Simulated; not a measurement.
# Te4IAl2, PBE: a self-consistent calculation at fixed positions

Program: an electronic-structure code (development build), plane waves with its own PAW datasets. The cell is a known structure type with other elements put in, at an estimated volume. It was generated, and needn't be a real material.

## Input

Lengths are in Å, energies in eV and positions fractional. Keys for the starting density, mixing and convergence are left out.

```yaml
crystal:
  lattice:
    - [0.0, 6.306296, 0.0]
    - [6.306296, 0.0, 0.0]
    - [3.153148, 3.153148, -6.404914]
  atoms:
    - { symbol: Te, position: [0.375, 0.375, 0.75] }
    - { symbol: Te, position: [0.625, 0.125, 0.25] }
    - { symbol: Te, position: [0.875, 0.875, 0.75] }
    - { symbol: Te, position: [0.125, 0.625, 0.25] }
    - { symbol: I, position: [0.0, 0.0, 0.0] }
    - { symbol: Al, position: [0.75, 0.25, 0.5] }
    - { symbol: Al, position: [0.5, 0.5, 0.0] }
kpoints:
  mp_grid: { grid: [3, 3, 3], shift: [0.0, 0.0, 0.0] }
magnetization:
  spin_polarized: false
scf:
  occupations: { method: methfessel_paxton, width: 0.2159 }
  lower_state_search: "off"
hamiltonian:
  pseudopotentials: { kind: paw }
  xc: pbe
basis:
  ecutwfc: 420
```

## Result

- Free energy: -36505.1536 eV per cell, -5215.0219 eV per atom (its zero depends on the PAW datasets)
- Energy extrapolated to zero smearing: -36505.1487 eV per cell
- Valence electrons: 87
- k-points at the start of the run: 6
- Spin: not polarised

Electrons near each atom are the smooth valence density's integral over a sphere (radii in Å: Te 1.40, I 1.40, Al 1.40). The spheres may overlap, only waves up to 11 Å⁻¹ are summed, and the values aren't ionic charges.

| Atom | Electrons |
|---|---|
| Te 1 | 14.14 |
| Te 2 | 14.14 |
| Te 3 | 14.14 |
| Te 4 | 14.14 |
| I 5 | 15.22 |
| Al 6 | 1.88 |
| Al 7 | 1.89 |

Long-wave Fourier components of the smooth valence density, as its integral over the cell times exp(-iG·r), in electrons:

| h k l | d, Å | Re | Im |
|---|---|---|---|
| 0 0 1 | 6.405 | 14.7 | 0.00 |
| 0 1 0 | 5.658 | 12.4 | -1.75 |
| 0 1 1 | 5.658 | 12.4 | 1.75 |
| 1 0 0 | 5.658 | 12.4 | 1.75 |
| 1 0 1 | 5.658 | 12.4 | -1.75 |
| 1 1 1 | 4.459 | 12.9 | 0.00 |
| 1 -1 0 | 4.459 | 12.9 | 0.00 |
| 1 1 0 | 3.660 | 13.4 | 43.7 |
| 1 1 2 | 3.660 | 13.4 | -43.7 |
| 1 -1 1 | 3.660 | 13.4 | 43.7 |
| 1 -1 -1 | 3.660 | 13.4 | -43.7 |
| 0 1 2 | 3.536 | 10.6 | -0.66 |
| 0 1 -1 | 3.536 | 10.6 | 0.66 |
| 1 0 2 | 3.536 | 10.6 | 0.66 |

This state isn't known to be the ground state.
